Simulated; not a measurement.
# Fe2Cs2F12V2K2, PBE: a self-consistent calculation at fixed positions

Program: an electronic-structure code (development build), plane waves with its own PAW datasets. The cell is a stack of two films. It was generated, and needn't be a real material.

## Input

Lengths are in Å, energies in eV and positions fractional. Keys for the starting density, mixing and convergence are left out.

```yaml
crystal:
  lattice:
    - [4.204405, -0.065701, -0.04112]
    - [-0.065701, 4.280392, -0.054433]
    - [-0.169741, -0.224694, 17.580758]
  atoms:
    - { symbol: Fe, position: [0.354502, 0.086234, 0.062165] }
    - { symbol: Fe, position: [0.346767, 0.096991, 0.321111] }
    - { symbol: Cs, position: [0.82681, 0.582995, 0.192308] }
    - { symbol: Cs, position: [0.844949, 0.600439, 0.456335] }
    - { symbol: F, position: [0.35569, 0.591856, 0.060714] }
    - { symbol: F, position: [0.376212, 0.609393, 0.318052] }
    - { symbol: F, position: [0.33893, 0.091518, 0.195172] }
    - { symbol: F, position: [0.340537, 0.089505, 0.445347] }
    - { symbol: F, position: [0.834697, 0.091568, 0.062252] }
    - { symbol: F, position: [0.859059, 0.099175, 0.320751] }
    - { symbol: V, position: [0.359037, 0.986488, 0.579458] }
    - { symbol: V, position: [0.362881, 0.996354, 0.809497] }
    - { symbol: F, position: [0.850258, 0.995142, 0.583835] }
    - { symbol: F, position: [0.845973, 0.993755, 0.81735] }
    - { symbol: F, position: [0.335809, 0.494622, 0.584665] }
    - { symbol: F, position: [0.342026, 0.50227, 0.806231] }
    - { symbol: F, position: [0.320712, 0.995772, 0.696449] }
    - { symbol: F, position: [0.328859, 0.003249, 0.92476] }
    - { symbol: K, position: [0.853828, 0.509306, 0.692502] }
    - { symbol: K, position: [0.806637, 0.491782, 0.922173] }
kpoints:
  mp_grid: { grid: [4, 4, 1], shift: [0.5, 0.5, 0.5] }
magnetization:
  spin_polarized: false
scf:
  occupations: { method: fermi_dirac }
  lower_state_search: "off"
hamiltonian:
  pseudopotentials: { kind: paw }
  xc: pbe
basis:
  ecutwfc: 420
```

## Result

- Free energy: -38911.0108 eV per cell, -1945.5505 eV per atom (its zero depends on the PAW datasets)
- Energy extrapolated to zero smearing: -38910.4815 eV per cell
- Valence electrons: 178
- k-points at the start of the run: 8
- Spin: not polarised

Electrons near each atom are the smooth valence density's integral over a sphere (radii in Å: Fe 1.40, Cs 1.40, F 0.96, V 1.40, K 1.40). The spheres may overlap, only waves up to 11 Å⁻¹ are summed, and the values aren't ionic charges.

| Atom | Electrons |
|---|---|
| Fe 1 | 15.14 |
| Fe 2 | 15.21 |
| Cs 3 | 6.73 |
| Cs 4 | 6.73 |
| F 5 | 6.66 |
| F 6 | 6.67 |
| F 7 | 6.65 |
| F 8 | 6.67 |
| F 9 | 6.67 |
| F 10 | 6.67 |
| V 11 | 12.04 |
| V 12 | 12.26 |
| F 13 | 6.71 |
| F 14 | 6.71 |
| F 15 | 6.70 |
| F 16 | 6.70 |
| F 17 | 6.73 |
| F 18 | 6.68 |
| K 19 | 7.83 |
| K 20 | 7.81 |

Long-wave Fourier components of the smooth valence density, as its integral over the cell times exp(-iG·r), in electrons:

| h k l | d, Å | Re | Im |
|---|---|---|---|
| 0 0 1 | 17.574 | 0.61 | 2.39 |
| 0 0 2 | 8.787 | -5.17 | -0.71 |
| 0 0 3 | 5.858 | 9.38 | -1.40 |
| 0 0 4 | 4.394 | -11.1 | -47.0 |
| 0 1 0 | 4.278 | 44.1 | -13.7 |
| 1 0 0 | 4.202 | -30.0 | -38.0 |
| 0 1 -1 | 4.181 | 11.5 | -1.91 |
| 0 1 1 | 4.132 | -11.3 | -6.26 |
| 1 0 -1 | 4.106 | 0.61 | -2.75 |
| 1 0 1 | 4.069 | -5.77 | 4.85 |
| 0 1 -2 | 3.886 | -2.16 | -0.98 |
| 1 0 -2 | 3.821 | 0.99 | 2.82 |
| 0 1 2 | 3.808 | 1.66 | 0.34 |
| 1 0 2 | 3.762 | -0.94 | 1.47 |

This state isn't known to be the ground state.
